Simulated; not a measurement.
# Au5Bi, a composed functional: a self-consistent calculation at fixed positions

Program: an electronic-structure code (development build), plane waves with its own PAW datasets. The cell is a known structure type with other elements put in, then strained and with its atoms displaced. It was generated, and needn't be a real material.

## Input

Lengths are in Å, energies in eV and positions fractional. Keys for the starting density, mixing and convergence are left out.

```yaml
crystal:
  lattice:
    - [5.394874, 0.000271, 0.000381]
    - [-2.697202, 4.671601, -0.000264]
    - [0.000313, -7.0e-05, 4.426132]
  atoms:
    - { symbol: Au, position: [0.30748, 0.658999, 0.01158] }
    - { symbol: Au, position: [0.643632, 0.299245, 0.992551] }
    - { symbol: Bi, position: [0.931167, 0.93512, 0.991069] }
    - { symbol: Au, position: [0.504132, 0.011413, 0.45405] }
    - { symbol: Au, position: [0.498656, 0.483672, 0.479087] }
    - { symbol: Au, position: [0.001987, 0.508262, 0.473174] }
kpoints:
  mp_grid: { grid: [4, 4, 4], shift: [0.0, 0.0, 0.0] }
magnetization:
  spin_polarized: false
scf:
  occupations: { method: methfessel_paxton, width: 0.1729 }
  lower_state_search: "off"
hamiltonian:
  pseudopotentials: { kind: paw }
  xc:
    exchange: { pbe: { weight: 1.0, kappa: 1.119, mu: 0.1726 } }
    correlation: { pbe: { weight: 1.0, beta: 0.0842 } }
basis:
  ecutwfc: 420
```

## Result

- Free energy: -77647.0443 eV per cell, -12941.1740 eV per atom (its zero depends on the PAW datasets)
- Energy extrapolated to zero smearing: -77647.0444 eV per cell
- Valence electrons: 110
- k-points at the start of the run: 36
- Spin: not polarised

Electrons near each atom are the smooth valence density's integral over a sphere (radii in Å: Au 1.40, Bi 1.40). The spheres may overlap, only waves up to 11 Å⁻¹ are summed, and the values aren't ionic charges.

| Atom | Electrons |
|---|---|
| Au 1 | 18.09 |
| Au 2 | 18.13 |
| Bi 3 | 12.68 |
| Au 4 | 18.23 |
| Au 5 | 18.10 |
| Au 6 | 18.14 |

Long-wave Fourier components of the smooth valence density, as its integral over the cell times exp(-iG·r), in electrons:

| h k l | d, Å | Re | Im |
|---|---|---|---|
| 1 0 0 | 4.672 | -20.2 | 2.40 |
| 1 -1 0 | 4.672 | -22.0 | -2.87 |
| 0 1 0 | 4.672 | -18.1 | 0.80 |
| 0 0 1 | 4.426 | -3.42 | -8.55 |
| 1 0 1 | 3.213 | 6.05 | 5.08 |
| 1 -1 1 | 3.213 | 6.72 | 6.74 |
| 0 1 -1 | 3.213 | 8.99 | 2.48 |
| 1 0 -1 | 3.213 | 8.93 | -1.86 |
| 0 1 1 | 3.213 | 10.6 | 4.32 |
| 1 -1 -1 | 3.213 | 5.12 | -2.62 |
| 2 -1 0 | 2.697 | 16.3 | 7.56 |
| 1 1 0 | 2.697 | 14.2 | 13.9 |
| 1 -2 0 | 2.697 | 16.7 | -3.04 |
| 2 0 0 | 2.336 | 21.6 | 1.02 |

This state isn't known to be the ground state.
